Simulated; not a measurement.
# Pr2Co2C4, PBE: a self-consistent calculation at fixed positions

Program: an electronic-structure code (development build), plane waves with its own PAW datasets. The cell is disordered. It was generated, and needn't be a real material.

## Input

Lengths are in Å, energies in eV and positions fractional. Keys for the starting density, mixing and convergence are left out.

```yaml
crystal:
  lattice:
    - [6.057254, -0.648871, -0.47951]
    - [0.167148, 3.865897, 1.315374]
    - [0.17561, -0.045338, 4.904762]
  atoms:
    - { symbol: Pr, position: [0.516651, 0.333452, 0.038167] }
    - { symbol: Pr, position: [0.084605, 0.392359, 0.625472] }
    - { symbol: Co, position: [0.183972, 0.769898, 0.051654] }
    - { symbol: Co, position: [0.946497, 0.16998, 0.175241] }
    - { symbol: C, position: [0.831532, 0.842444, 0.948292] }
    - { symbol: C, position: [0.245594, 0.989731, 0.406788] }
    - { symbol: C, position: [0.82502, 0.859565, 0.557538] }
    - { symbol: C, position: [0.680348, 0.423471, 0.493751] }
kpoints:
  mp_grid: { grid: [3, 5, 4], shift: [0.0, 0.0, 0.5] }
magnetization:
  spin_polarized: false
scf:
  occupations: { method: fermi_dirac }
  lower_state_search: "off"
hamiltonian:
  pseudopotentials: { kind: paw }
  xc: pbe
basis:
  ecutwfc: 420
```

## Result

- Free energy: -25115.8617 eV per cell, -3139.4827 eV per atom (its zero depends on the PAW datasets)
- Energy extrapolated to zero smearing: -25115.5855 eV per cell
- Valence electrons: 76
- k-points at the start of the run: 30
- Spin: not polarised

Electrons near each atom are the smooth valence density's integral over a sphere (radii in Å: Pr 1.40, Co 1.39, C 1.06). The spheres may overlap, only waves up to 11 Å⁻¹ are summed, and the values aren't ionic charges.

| Atom | Electrons |
|---|---|
| Pr 1 | 10.49 |
| Pr 2 | 10.69 |
| Co 3 | 16.74 |
| Co 4 | 17.04 |
| C 5 | 3.46 |
| C 6 | 3.50 |
| C 7 | 3.43 |
| C 8 | 3.31 |

Long-wave Fourier components of the smooth valence density, as its integral over the cell times exp(-iG·r), in electrons:

| h k l | d, Å | Re | Im |
|---|---|---|---|
| 1 0 0 | 6.088 | 21.6 | -7.53 |
| 0 0 1 | 4.659 | 17.3 | -13.6 |
| 0 1 0 | 3.869 | 2.54 | -6.22 |
| 1 0 -1 | 3.729 | 1.34 | -0.44 |
| 1 0 1 | 3.671 | 0.82 | -13.1 |
| 0 1 1 | 3.575 | -1.13 | -3.72 |
| 1 -1 0 | 3.383 | -4.06 | 1.92 |
| 1 -1 -1 | 3.200 | -7.50 | -6.77 |
| 1 1 0 | 3.158 | 19.7 | -0.63 |
| 2 0 0 | 3.044 | 3.27 | -5.75 |
| 1 1 1 | 2.977 | 13.1 | -9.86 |
| 0 1 -1 | 2.603 | 9.41 | 13.0 |
| 2 0 -1 | 2.567 | -3.12 | 3.17 |
| 2 0 1 | 2.530 | 6.86 | -6.06 |

This state isn't known to be the ground state.
